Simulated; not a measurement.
# Se4Rh2Tl, r2SCAN +U with spin-orbit coupling: a self-consistent calculation at fixed positions

Program: an electronic-structure code (development build), plane waves with its own PAW datasets. The cell is a known structure type with other elements put in, at an estimated volume. It was generated, and needn't be a real material.

## Input

Lengths are in Å, energies in eV and positions fractional. Keys for the starting density, mixing and convergence are left out.

```yaml
crystal:
  lattice:
    - [0.0, 3.840602, 0.0]
    - [6.48222, -1.920301, 0.0]
    - [3.140661, 0.0, -5.818232]
  atoms:
    - { symbol: Se, position: [0.118, 0.236, 0.545] }
    - { symbol: Se, position: [0.882, 0.764, 0.455] }
    - { symbol: Se, position: [0.634, 0.268, 0.019] }
    - { symbol: Se, position: [0.366, 0.732, 0.981] }
    - { symbol: Rh, position: [0.734, 0.468, 0.288], spin: 1, spin_axis: [0.47501, 0.0, -0.87998] }
    - { symbol: Rh, position: [0.266, 0.532, 0.712], spin: 1, spin_axis: [0.47501, 0.0, -0.87998] }
    - { symbol: Tl, position: [0.0, 0.0, 0.0] }
kpoints:
  mp_grid: { grid: [5, 3, 3], shift: [0.0, 0.5, 0.5] }
magnetization:
  noncollinear: true
  spin_orbit: true
scf:
  occupations: { method: gaussian, width: 0.0658 }
hamiltonian:
  pseudopotentials: { kind: paw_fr }
  xc: r2scan
  hubbard:
    projectors: all-electron-ortho-atomic
    sites: [{ species: Rh, l: d, u_eff: 2.04 }]
basis:
  ecutwfc: 500
```

## Result

- Free energy: -46140.1332 eV per cell, -6591.4476 eV per atom (its zero depends on the PAW datasets)
- Energy extrapolated to zero smearing: -46140.1310 eV per cell
- Valence electrons: 111
- k-points at the start of the run: 45 (the crystal's symmetry wasn't imposed)
- Spin: spinor wavefunctions
- Total spin moment of the cell: about (0.0, 0.0, 0.0) μB

Electrons near each atom are the smooth valence density's integral over a sphere (radii in Å: Se 1.40, Rh 1.40, Tl 1.40). The spheres may overlap, only waves up to 11 Å⁻¹ are summed, and the values aren't ionic charges. The spin moments are the program's own, under a smooth weight round each atom that overlaps its neighbours', so an atom can show some of a neighbour's spin and they needn't add up to the total.

| Atom | Electrons | Spin moment (x, y, z), μB |
|---|---|---|
| Se 1 | 15.08 | 0.00, 0.00, 0.00 |
| Se 2 | 15.08 | 0.00, 0.00, 0.00 |
| Se 3 | 15.13 | 0.00, 0.00, 0.00 |
| Se 4 | 15.13 | 0.00, 0.00, 0.00 |
| Rh 5 | 16.18 | -0.08, 0.00, 0.14 |
| Rh 6 | 16.18 | 0.08, 0.00, -0.14 |
| Tl 7 | 11.57 | 0.00, 0.00, 0.00 |

Eigenvalues of the Hubbard occupation matrices (spin and orbital together):

- Rh 5 4d: 0.53 0.56 0.63 0.65 0.97 0.97 0.97 0.97 0.98 0.98
- Rh 6 4d: 0.53 0.56 0.63 0.65 0.97 0.97 0.97 0.97 0.98 0.98

Long-wave Fourier components of the smooth valence density, as its integral over the cell times exp(-iG·r), in electrons:

| h k l | d, Å | Re | Im |
|---|---|---|---|
| 0 0 1 | 5.818 | 4.50 | 0.00 |
| 0 1 0 | 5.704 | -19.1 | 0.00 |
| 0 1 1 | 5.621 | 10.6 | 0.00 |
| 1 0 0 | 3.640 | 7.42 | 0.00 |
| 1 -1 0 | 3.640 | 7.42 | 0.00 |
| 0 1 -1 | 3.354 | 9.38 | 0.00 |
| 1 0 1 | 3.320 | 5.34 | 0.00 |
| 1 -1 -1 | 3.320 | 5.34 | 0.00 |
| 0 1 2 | 3.303 | 11.3 | 0.00 |
| 0 2 1 | 3.241 | 12.3 | 0.00 |
| 0 0 2 | 2.909 | 26.9 | 0.00 |
| 1 0 -1 | 2.895 | -47.9 | 0.00 |
| 1 -1 1 | 2.895 | -47.9 | 0.00 |
| 0 2 0 | 2.852 | -15.7 | 0.00 |

This state isn't known to be the ground state.
